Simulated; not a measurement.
# Ag2Rh4Te8, r2SCAN: a self-consistent calculation at fixed positions

Program: an electronic-structure code (development build), plane waves with its own PAW datasets. The cell is a known structure type with other elements put in, at an estimated volume. It was generated, and needn't be a real material.

## Input

Lengths are in Å, energies in eV and positions fractional. Keys for the starting density, mixing and convergence are left out.

```yaml
crystal:
  lattice:
    - [0.0, 5.607985, 5.607985]
    - [5.607985, 0.0, 5.607985]
    - [5.607985, 5.607985, 0.0]
  atoms:
    - { symbol: Ag, position: [0.0, 0.0, 0.0] }
    - { symbol: Ag, position: [0.25, 0.25, 0.25] }
    - { symbol: Rh, position: [0.625, 0.625, 0.625] }
    - { symbol: Rh, position: [0.125, 0.625, 0.625] }
    - { symbol: Rh, position: [0.625, 0.625, 0.125] }
    - { symbol: Rh, position: [0.625, 0.125, 0.625] }
    - { symbol: Te, position: [0.384, 0.384, 0.384] }
    - { symbol: Te, position: [0.402, 0.866, 0.866] }
    - { symbol: Te, position: [0.384, 0.384, 0.848] }
    - { symbol: Te, position: [0.866, 0.402, 0.866] }
    - { symbol: Te, position: [0.848, 0.384, 0.384] }
    - { symbol: Te, position: [0.866, 0.866, 0.866] }
    - { symbol: Te, position: [0.384, 0.848, 0.384] }
    - { symbol: Te, position: [0.866, 0.866, 0.402] }
kpoints:
  mp_grid: { grid: [3, 3, 3], shift: [0.0, 0.0, 0.0] }
magnetization:
  spin_polarized: false
scf:
  occupations: { method: fermi_dirac }
  lower_state_search: "off"
hamiltonian:
  pseudopotentials: { kind: paw }
  xc: r2scan
basis:
  ecutwfc: 500
```

## Result

- Free energy: -96832.3574 eV per cell, -6916.5970 eV per atom (its zero depends on the PAW datasets)
- Energy extrapolated to zero smearing: -96832.2644 eV per cell
- Valence electrons: 234
- k-points at the start of the run: 4
- Spin: not polarised

Electrons near each atom are the smooth valence density's integral over a sphere (radii in Å: Ag 1.40, Rh 1.40, Te 1.40). The spheres may overlap, only waves up to 11 Å⁻¹ are summed, and the values aren't ionic charges.

| Atom | Electrons |
|---|---|
| Ag 1 | 18.30 |
| Ag 2 | 18.30 |
| Rh 3 | 16.29 |
| Rh 4 | 16.29 |
| Rh 5 | 16.29 |
| Rh 6 | 16.29 |
| Te 7 | 14.15 |
| Te 8 | 14.15 |
| Te 9 | 14.15 |
| Te 10 | 14.15 |
| Te 11 | 14.15 |
| Te 12 | 14.15 |
| Te 13 | 14.15 |
| Te 14 | 14.15 |

Long-wave Fourier components of the smooth valence density, as its integral over the cell times exp(-iG·r), in electrons:

| h k l | d, Å | Re | Im |
|---|---|---|---|
| 1 1 1 | 6.476 | -11.1 | -11.1 |
| 0 0 1 | 6.476 | -11.1 | 11.1 |
| 0 1 0 | 6.476 | -11.1 | 11.1 |
| 1 0 0 | 6.476 | -11.1 | 11.1 |
| 0 1 -1 | 3.965 | 30.8 | 0.00 |
| 1 0 -1 | 3.965 | 30.8 | 0.00 |
| 1 1 2 | 3.965 | 30.8 | 0.00 |
| 1 2 1 | 3.965 | 30.8 | 0.00 |
| 1 -1 0 | 3.965 | 30.8 | 0.00 |
| 2 1 1 | 3.965 | 30.8 | 0.00 |
| 0 1 2 | 3.382 | 28.6 | 28.6 |
| 0 2 1 | 3.382 | 28.6 | 28.6 |
| 1 0 2 | 3.382 | 28.6 | 28.6 |
| 1 1 -1 | 3.382 | 28.6 | -28.6 |

This state isn't known to be the ground state.
